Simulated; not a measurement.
# Ca2Mn2Bi4Pb2Br2F2, LDA +U: a self-consistent calculation at fixed positions

Program: an electronic-structure code (development build), plane waves with its own PAW datasets. The cell is a stack of two films. It was generated, and needn't be a real material.

## Input

Lengths are in Å, energies in eV and positions fractional. Keys for the starting density, mixing and convergence are left out.

```yaml
crystal:
  lattice:
    - [4.116625, 0.003429, -0.06679]
    - [0.007376, 9.323667, 0.283743]
    - [-0.14819, 0.292689, 9.51203]
  atoms:
    - { symbol: Ca, position: [0.972287, 0.844208, 0.43148] }
    - { symbol: Ca, position: [0.477795, 0.404055, 0.144124] }
    - { symbol: Mn, position: [0.477414, 0.122645, 0.433477] }
    - { symbol: Mn, position: [0.974152, 0.121411, 0.14056] }
    - { symbol: Bi, position: [0.474324, 0.620115, 0.431308] }
    - { symbol: Bi, position: [0.968251, 0.624125, 0.144677] }
    - { symbol: Bi, position: [0.983645, 0.284098, 0.432329] }
    - { symbol: Bi, position: [0.482191, 0.957988, 0.148273] }
    - { symbol: Pb, position: [0.027766, 0.73605, 0.853168] }
    - { symbol: Pb, position: [0.541551, 0.353912, 0.687799] }
    - { symbol: Br, position: [0.036335, 0.191118, 0.855485] }
    - { symbol: Br, position: [0.531503, 0.891621, 0.687864] }
    - { symbol: F, position: [0.031063, 0.543586, 0.682567] }
    - { symbol: F, position: [0.543397, 0.542915, 0.855815] }
kpoints:
  mp_grid: { grid: [5, 2, 2], shift: [0.0, 0.0, 0.0] }
magnetization:
  spin_polarized: false
scf:
  occupations: { method: fermi_dirac, width: 0.0102 }
  lower_state_search: "off"
hamiltonian:
  pseudopotentials: { kind: paw }
  xc: lda
  hubbard:
    projectors: all-electron-ortho-atomic
    sites: [{ species: Mn, l: d, u: 6.82, j: 0.67 }]
basis:
  ecutwfc: 420
```

## Result

- Free energy: -89739.9706 eV per cell, -6409.9979 eV per atom (its zero depends on the PAW datasets)
- Energy extrapolated to zero smearing: -89739.9680 eV per cell
- Valence electrons: 166
- k-points at the start of the run: 12
- Spin: not polarised

Electrons near each atom are the smooth valence density's integral over a sphere (radii in Å: Ca 1.40, Mn 1.40, Bi 1.40, Pb 1.40, Br 1.40, F 0.96). The spheres may overlap, only waves up to 11 Å⁻¹ are summed, and the values aren't ionic charges.

| Atom | Electrons |
|---|---|
| Ca 1 | 8.51 |
| Ca 2 | 8.48 |
| Mn 3 | 14.26 |
| Mn 4 | 14.26 |
| Bi 5 | 12.87 |
| Bi 6 | 12.97 |
| Bi 7 | 13.02 |
| Bi 8 | 12.97 |
| Pb 9 | 11.86 |
| Pb 10 | 11.87 |
| Br 11 | 6.04 |
| Br 12 | 6.06 |
| F 13 | 6.60 |
| F 14 | 6.61 |

Eigenvalues of the Hubbard occupation matrices (for one spin):

- Mn 3 3d: 0.04 0.07 0.90 0.96 0.97
- Mn 4 3d: 0.04 0.09 0.89 0.96 0.96

Long-wave Fourier components of the smooth valence density, as its integral over the cell times exp(-iG·r), in electrons:

| h k l | d, Å | Re | Im |
|---|---|---|---|
| 0 0 1 | 9.495 | -9.37 | -16.9 |
| 0 1 0 | 9.310 | -6.22 | -3.85 |
| 0 1 1 | 6.861 | -4.54 | -7.69 |
| 0 1 -1 | 6.453 | 8.38 | 29.2 |
| 0 0 2 | 4.747 | -2.94 | -3.84 |
| 0 2 0 | 4.655 | -3.35 | -20.6 |
| 0 1 2 | 4.338 | 0.23 | -6.05 |
| 0 2 1 | 4.285 | -5.09 | -13.1 |
| 0 1 -2 | 4.128 | 14.9 | -1.29 |
| 1 0 0 | 4.115 | 0.18 | 1.93 |
| 0 2 -1 | 4.082 | 27.7 | 2.64 |
| 1 0 -1 | 3.820 | 14.9 | 3.18 |
| 1 1 0 | 3.768 | 2.16 | 5.62 |
| 1 -1 0 | 3.760 | -1.08 | -8.38 |

A later search on this cell and these settings reached a state 2.4 meV per atom lower, so the state above isn't the ground state.
